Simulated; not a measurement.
# YRu2Si2H2Al2Sr, a composed functional: a self-consistent calculation at fixed positions

Program: an electronic-structure code (development build), plane waves with its own PAW datasets. The cell is a stack of two films. It was generated, and needn't be a real material.

## Input

Lengths are in Å, energies in eV and positions fractional. Keys for the starting density, mixing and convergence are left out.

```yaml
crystal:
  lattice:
    - [6.016348, 0.094556, 0.006266]
    - [1.602875, 4.17732, 0.036261]
    - [0.007701, 0.063802, 7.289098]
  atoms:
    - { symbol: "Y", position: [0.876483, 0.161941, 0.060235], spin: 0.0 }
    - { symbol: Ru, position: [0.460057, 0.881138, 0.1723], spin: 2.0 }
    - { symbol: Ru, position: [0.629328, 0.273965, 0.386008], spin: 2.0 }
    - { symbol: Si, position: [0.23935, 0.500987, 0.224297], spin: 0.0 }
    - { symbol: Si, position: [0.835067, 0.687004, 0.339759], spin: 0.0 }
    - { symbol: H, position: [0.349239, 0.26368, 0.852411], spin: 0.0 }
    - { symbol: H, position: [0.983453, 0.428817, 0.641079], spin: 0.0 }
    - { symbol: Al, position: [0.554294, 0.147683, 0.702189], spin: 0.0 }
    - { symbol: Al, position: [0.750804, 0.557752, 0.811395], spin: 0.0 }
    - { symbol: Sr, position: [0.147587, 0.847308, 0.760995], spin: 0.0 }
kpoints:
  mp_grid: { grid: [3, 4, 3], shift: [0.5, 0.0, 0.0] }
magnetization:
  spin_polarized: true
scf:
  occupations: { method: fermi_dirac }
hamiltonian:
  pseudopotentials: { kind: paw }
  xc: { exchange: r2scan, correlation: pbesol }
basis:
  ecutwfc: 500
```

## Result

- Free energy: -21622.9047 eV per cell, -2162.2905 eV per atom (its zero depends on the PAW datasets)
- Energy extrapolated to zero smearing: -21622.8207 eV per cell
- Valence electrons: 69
- k-points at the start of the run: 19
- Spin: collinear
- Total spin moment of the cell: about 0.7 μB

Electrons near each atom are the smooth valence density's integral over a sphere (radii in Å: Y 1.40, Ru 1.40, Si 1.40, H 0.66, Al 1.40, Sr 1.40). The spheres may overlap, only waves up to 11 Å⁻¹ are summed, and the values aren't ionic charges. The spin moments are the program's own, from other spheres that don't overlap.

| Atom | Electrons | Spin moment, μB |
|---|---|---|
| Y 1 | 9.09 | -0.02 |
| Ru 2 | 15.01 | 0.69 |
| Ru 3 | 15.22 | 0.05 |
| Si 4 | 3.39 | -0.02 |
| Si 5 | 3.49 | -0.01 |
| H 6 | 0.71 | 0.00 |
| H 7 | 0.64 | 0.00 |
| Al 8 | 2.41 | 0.00 |
| Al 9 | 2.38 | 0.00 |
| Sr 10 | 8.12 | 0.00 |

Long-wave Fourier components of the smooth valence density, as its integral over the cell times exp(-iG·r), in electrons:

| h k l | d, Å | Re | Im |
|---|---|---|---|
| 0 0 1 | 7.288 | 4.11 | -17.7 |
| 1 0 0 | 5.583 | -11.9 | 8.03 |
| 1 0 -1 | 4.441 | -3.45 | -21.7 |
| 1 0 1 | 4.423 | 13.5 | 10.9 |
| 1 1 0 | 4.155 | 12.2 | -2.30 |
| 0 1 0 | 4.151 | 10.3 | -4.63 |
| 0 0 2 | 3.644 | -10.1 | -0.54 |
| 0 1 1 | 3.634 | 3.90 | 3.59 |
| 1 1 1 | 3.631 | -5.95 | -8.16 |
| 1 1 -1 | 3.588 | 0.38 | -13.0 |
| 0 1 -1 | 3.581 | 12.6 | 9.58 |
| 1 0 -2 | 3.058 | 11.4 | 10.3 |
| 1 0 2 | 3.046 | -2.49 | 7.47 |
| 2 1 0 | 2.863 | 1.64 | 8.36 |

This state isn't known to be the ground state.
